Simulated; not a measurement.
# Al3La3Rh3, a composed functional: a self-consistent calculation at fixed positions

Program: an electronic-structure code (development build), plane waves with its own PAW datasets. The cell is a known structure type with other elements put in, at an estimated volume. It was generated, and needn't be a real material.

## Input

Lengths are in Å, energies in eV and positions fractional. Keys for the starting density, mixing and convergence are left out.

```yaml
crystal:
  lattice:
    - [3.635797, 6.297385, 0.0]
    - [-3.635797, 6.297385, 0.0]
    - [0.0, 0.0, 4.173188]
  atoms:
    - { symbol: Al, position: [0.2374, 0.7626, 0.0] }
    - { symbol: Al, position: [0.7626, 0.0, 0.0] }
    - { symbol: Al, position: [0.0, 0.2374, 0.0] }
    - { symbol: La, position: [0.5806, 0.4194, 0.5] }
    - { symbol: La, position: [0.4194, 0.0, 0.5] }
    - { symbol: La, position: [0.0, 0.5806, 0.5] }
    - { symbol: Rh, position: [0.0, 0.0, 0.5] }
    - { symbol: Rh, position: [0.3333, 0.3334, 0.0] }
    - { symbol: Rh, position: [0.6667, 0.6666, 0.0] }
kpoints:
  mp_grid: { grid: [2, 2, 3], shift: [0, 0, 0] }
magnetization:
  spin_polarized: false
scf:
  occupations: { method: cold, width: 0.027 }
hamiltonian:
  pseudopotentials: { kind: paw }
  xc:
    exchange: pbe
    correlation: pbe
    exx: { coeff: 0.31, omega: 0.245 }
basis:
  ecutwfc: 420
```

## Result

The hybrid ran on the mesh above. Its free energy and density were then corrected to a 3×3×4 mesh, by adding the change that a PBE run showed between the two meshes.

- Free energy: -39604.4628 eV per cell, -4400.4959 eV per atom (its zero depends on the PAW datasets)
- Valence electrons: 93
- k-points at the start of the run: 6
- Spin: not polarised

Electrons near each atom are the smooth valence density's integral over a sphere (radii in Å: Al 1.40, La 1.40, Rh 1.40). The spheres may overlap, only waves up to 11 Å⁻¹ are summed, and the values aren't ionic charges.

| Atom | Electrons |
|---|---|
| Al 1 | 2.05 |
| Al 2 | 2.05 |
| Al 3 | 2.05 |
| La 4 | 8.25 |
| La 5 | 8.24 |
| La 6 | 8.25 |
| Rh 7 | 16.39 |
| Rh 8 | 16.40 |
| Rh 9 | 16.40 |

Long-wave Fourier components of the smooth valence density, as the integral over the cell of the density times exp(-iG·r), in electrons:

| h k l | d, Å | Re | Im |
|---|---|---|---|
| 0 1 0 | 6.297 | -3.89 | 0.00 |
| 1 1 0 | 6.297 | -3.89 | 0.00 |
| 1 0 0 | 6.297 | -3.89 | 0.00 |
| 0 0 1 | 4.173 | -1.34 | 0.00 |
| 1 2 0 | 3.636 | 29.9 | -7.87 |
| 1 -1 0 | 3.636 | 29.9 | -7.87 |
| 2 1 0 | 3.636 | 29.9 | 7.88 |
| 0 1 1 | 3.479 | -19.5 | 0.00 |
| 0 1 -1 | 3.479 | -19.5 | 0.00 |
| 1 0 1 | 3.479 | -19.5 | 0.00 |
| 1 0 -1 | 3.479 | -19.5 | 0.00 |
| 1 1 1 | 3.479 | -19.5 | 0.00 |
| 1 1 -1 | 3.479 | -19.5 | 0.00 |
| 0 2 0 | 3.149 | 8.30 | 0.00 |

This state isn't known to be the ground state.
